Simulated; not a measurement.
# Ba2Ag2Bi2, r2SCAN: a self-consistent calculation at fixed positions

Program: an electronic-structure code (development build), plane waves with its own PAW datasets. The cell is strained, with displaced atoms. It was generated, and needn't be a real material.

## Input

Lengths are in Å, energies in eV and positions fractional. Keys for the starting density, mixing and convergence are left out.

```yaml
crystal:
  lattice:
    - [4.896225, 0.023292, -0.023903]
    - [-2.427941, 4.270239, 0.047082]
    - [-0.044132, 0.074896, 9.264086]
  atoms:
    - { symbol: Ba, position: [0.982044, 0.993904, 0.003056] }
    - { symbol: Ba, position: [0.019059, 0.00583, 0.513023] }
    - { symbol: Ag, position: [0.343006, 0.668048, 0.257245] }
    - { symbol: Ag, position: [0.671632, 0.3211, 0.754631] }
    - { symbol: Bi, position: [0.330104, 0.671592, 0.734468] }
    - { symbol: Bi, position: [0.663866, 0.307041, 0.243533] }
kpoints:
  mp_grid: { grid: [4, 4, 2], shift: [0.5, 0.5, 0.0] }
magnetization:
  spin_polarized: false
scf:
  occupations: { method: fermi_dirac }
  lower_state_search: "off"
hamiltonian:
  pseudopotentials: { kind: paw }
  xc: r2scan
basis:
  ecutwfc: 500
```

## Result

- Free energy: -51963.5471 eV per cell, -8660.5912 eV per atom (its zero depends on the PAW datasets)
- Energy extrapolated to zero smearing: -51963.5458 eV per cell
- Valence electrons: 88
- k-points at the start of the run: 16
- Spin: not polarised

Electrons near each atom are the smooth valence density's integral over a sphere (radii in Å: Ba 1.40, Ag 1.40, Bi 1.40). The spheres may overlap, only waves up to 11 Å⁻¹ are summed, and the values aren't ionic charges.

| Atom | Electrons |
|---|---|
| Ba 1 | 7.34 |
| Ba 2 | 7.36 |
| Ag 3 | 18.09 |
| Ag 4 | 18.10 |
| Bi 5 | 13.03 |
| Bi 6 | 13.01 |

Long-wave Fourier components of the smooth valence density, as the integral over the cell of the density times exp(-iG·r), in electrons:

| h k l | d, Å | Re | Im |
|---|---|---|---|
| 0 0 1 | 9.263 | -1.07 | 0.48 |
| 0 0 2 | 4.631 | -42.0 | -1.96 |
| 0 1 0 | 4.281 | -12.1 | -1.08 |
| 1 0 0 | 4.268 | -15.5 | 0.48 |
| 1 -1 0 | 4.233 | -17.6 | 1.85 |
| 0 1 1 | 3.911 | 8.28 | -1.88 |
| 1 0 -1 | 3.877 | 8.21 | 1.50 |
| 1 0 1 | 3.876 | -7.32 | 5.13 |
| 1 -1 -1 | 3.874 | -8.39 | -0.42 |
| 0 1 -1 | 3.862 | -7.37 | -1.84 |
| 1 -1 1 | 3.826 | 9.10 | -2.21 |
| 0 1 2 | 3.170 | 26.8 | 0.37 |
| 1 -1 -2 | 3.151 | 30.2 | -1.05 |
| 1 0 -2 | 3.139 | 29.4 | 0.01 |

This state isn't known to be the ground state.
